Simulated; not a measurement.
# Zr2Sb2I2Au2HfIn, PBE: a self-consistent calculation at fixed positions

Program: an electronic-structure code (development build), plane waves with its own PAW datasets. The cell is a stack of two films. It was generated, and needn't be a real material.

## Input

Lengths are in Å, energies in eV and positions fractional. Keys for the starting density, mixing and convergence are left out.

```yaml
crystal:
  lattice:
    - [4.85576, -0.160002, -0.029201]
    - [2.289314, 3.982903, -0.106513]
    - [-0.076889, -0.27946, 12.577655]
  atoms:
    - { symbol: Zr, position: [0.393328, 0.198939, 0.287022] }
    - { symbol: Zr, position: [0.781615, 0.464101, 0.616816] }
    - { symbol: Sb, position: [0.757111, 0.50627, 0.091028] }
    - { symbol: Sb, position: [0.120987, 0.800021, 0.448821] }
    - { symbol: I, position: [0.060414, 0.819467, 0.172303] }
    - { symbol: I, position: [0.430001, 0.124948, 0.522111] }
    - { symbol: Au, position: [0.533339, 0.027756, 0.835606] }
    - { symbol: Au, position: [0.252862, 0.566289, 0.946768] }
    - { symbol: Hf, position: [0.216831, 0.618238, 0.75754] }
    - { symbol: In, position: [0.824813, 0.30627, 0.892305] }
kpoints:
  mp_grid: { grid: [4, 5, 2], shift: [0.5, 0.5, 0.0] }
magnetization:
  spin_polarized: false
scf:
  occupations: { method: fermi_dirac, width: 0.105 }
  lower_state_search: "off"
hamiltonian:
  pseudopotentials: { kind: paw }
  xc: pbe
basis:
  ecutwfc: 420
```

## Result

- Free energy: -83973.1600 eV per cell, -8397.3160 eV per atom (its zero depends on the PAW datasets)
- Energy extrapolated to zero smearing: -83973.0046 eV per cell
- Valence electrons: 165
- k-points at the start of the run: 20
- Spin: not polarised

Electrons near each atom are the smooth valence density's integral over a sphere (radii in Å: Zr 1.40, Sb 1.40, I 1.40, Au 1.40, Hf 1.40, In 1.40). The spheres may overlap, only waves up to 11 Å⁻¹ are summed, and the values aren't ionic charges.

| Atom | Electrons |
|---|---|
| Zr 1 | 9.86 |
| Zr 2 | 9.99 |
| Sb 3 | 13.25 |
| Sb 4 | 13.19 |
| I 5 | 15.21 |
| I 6 | 15.26 |
| Au 7 | 18.12 |
| Au 8 | 18.20 |
| Hf 9 | 24.13 |
| In 10 | 11.87 |

Long-wave Fourier components of the smooth valence density, as its integral over the cell times exp(-iG·r), in electrons:

| h k l | d, Å | Re | Im |
|---|---|---|---|
| 0 0 1 | 12.567 | 16.6 | 26.9 |
| 0 0 2 | 6.284 | -1.74 | 12.7 |
| 1 0 0 | 4.289 | -1.87 | -27.2 |
| 0 0 3 | 4.189 | -36.1 | -0.08 |
| 1 0 1 | 4.074 | 12.9 | -4.62 |
| 0 1 0 | 4.053 | -16.0 | 12.5 |
| 1 0 -1 | 4.045 | -1.48 | 21.2 |
| 1 1 0 | 4.042 | 9.20 | 32.5 |
| 0 1 -1 | 3.910 | -22.0 | 20.3 |
| 1 1 -1 | 3.887 | 21.3 | 1.92 |
| 1 1 1 | 3.809 | 1.14 | 0.20 |
| 0 1 1 | 3.807 | -20.5 | -9.49 |
| 1 0 2 | 3.562 | 15.5 | -3.78 |
| 1 0 -2 | 3.524 | -19.2 | 22.5 |

This state isn't known to be the ground state.
